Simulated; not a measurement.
# HgAg2I4, PBE: a self-consistent calculation at fixed positions

Program: an electronic-structure code (development build), plane waves with its own PAW datasets. The cell is strained, with displaced atoms. It was generated, and needn't be a real material.

## Input

Lengths are in Å, energies in eV and positions fractional. Keys for the starting density, mixing and convergence are left out.

```yaml
crystal:
  lattice:
    - [-0.038431, 6.337212, -0.065326]
    - [6.313533, -0.038431, -0.038339]
    - [3.175887, 3.214711, -6.052569]
  atoms:
    - { symbol: Hg, position: [0.99911, 0.002877, 0.003472] }
    - { symbol: Ag, position: [0.498239, 0.500165, 0.002894] }
    - { symbol: I, position: [0.371829, 0.381301, 0.73777] }
    - { symbol: I, position: [0.618254, 0.112095, 0.247014] }
    - { symbol: I, position: [0.892558, 0.867432, 0.740829] }
    - { symbol: I, position: [0.111565, 0.618445, 0.271705] }
    - { symbol: Ag, position: [0.740914, 0.250603, 0.49508] }
kpoints:
  mp_grid: { grid: [3, 3, 3], shift: [0.0, 0.5, 0.5] }
magnetization:
  spin_polarized: false
scf:
  occupations: { method: fermi_dirac }
  lower_state_search: "off"
hamiltonian:
  pseudopotentials: { kind: paw }
  xc: pbe
basis:
  ecutwfc: 420
```

## Result

- Free energy: -59047.5000 eV per cell, -8435.3571 eV per atom (its zero depends on the PAW datasets)
- Energy extrapolated to zero smearing: -59047.4999 eV per cell
- Valence electrons: 126
- k-points at the start of the run: 14
- Spin: not polarised

Electrons near each atom are the smooth valence density's integral over a sphere (radii in Å: Hg 1.40, Ag 1.40, I 1.40). The spheres may overlap, only waves up to 11 Å⁻¹ are summed, and the values aren't ionic charges.

| Atom | Electrons |
|---|---|
| Hg 1 | 18.69 |
| Ag 2 | 18.08 |
| I 3 | 15.17 |
| I 4 | 15.17 |
| I 5 | 15.14 |
| I 6 | 15.16 |
| Ag 7 | 18.14 |

Long-wave Fourier components of the smooth valence density, as its integral over the cell times exp(-iG·r), in electrons:

| h k l | d, Å | Re | Im |
|---|---|---|---|
| 0 0 1 | 5.999 | 13.8 | -1.13 |
| 1 0 1 | 5.653 | 2.26 | -14.1 |
| 0 1 1 | 5.616 | 1.35 | 13.6 |
| 0 1 0 | 5.558 | -0.11 | -15.6 |
| 1 0 0 | 5.554 | 1.18 | 15.6 |
| 1 -1 0 | 4.500 | 15.6 | -1.73 |
| 1 1 1 | 4.445 | 15.6 | -0.95 |
| 1 1 2 | 3.613 | 44.8 | -45.7 |
| 1 -1 1 | 3.610 | 43.4 | 47.6 |
| 1 -1 -1 | 3.589 | 41.2 | -44.4 |
| 1 1 0 | 3.531 | 40.2 | 46.3 |
| 1 0 2 | 3.415 | -0.93 | 16.6 |
| 0 1 2 | 3.398 | -1.75 | -16.9 |
| 0 1 -1 | 3.359 | 2.28 | 13.3 |

This state isn't known to be the ground state.
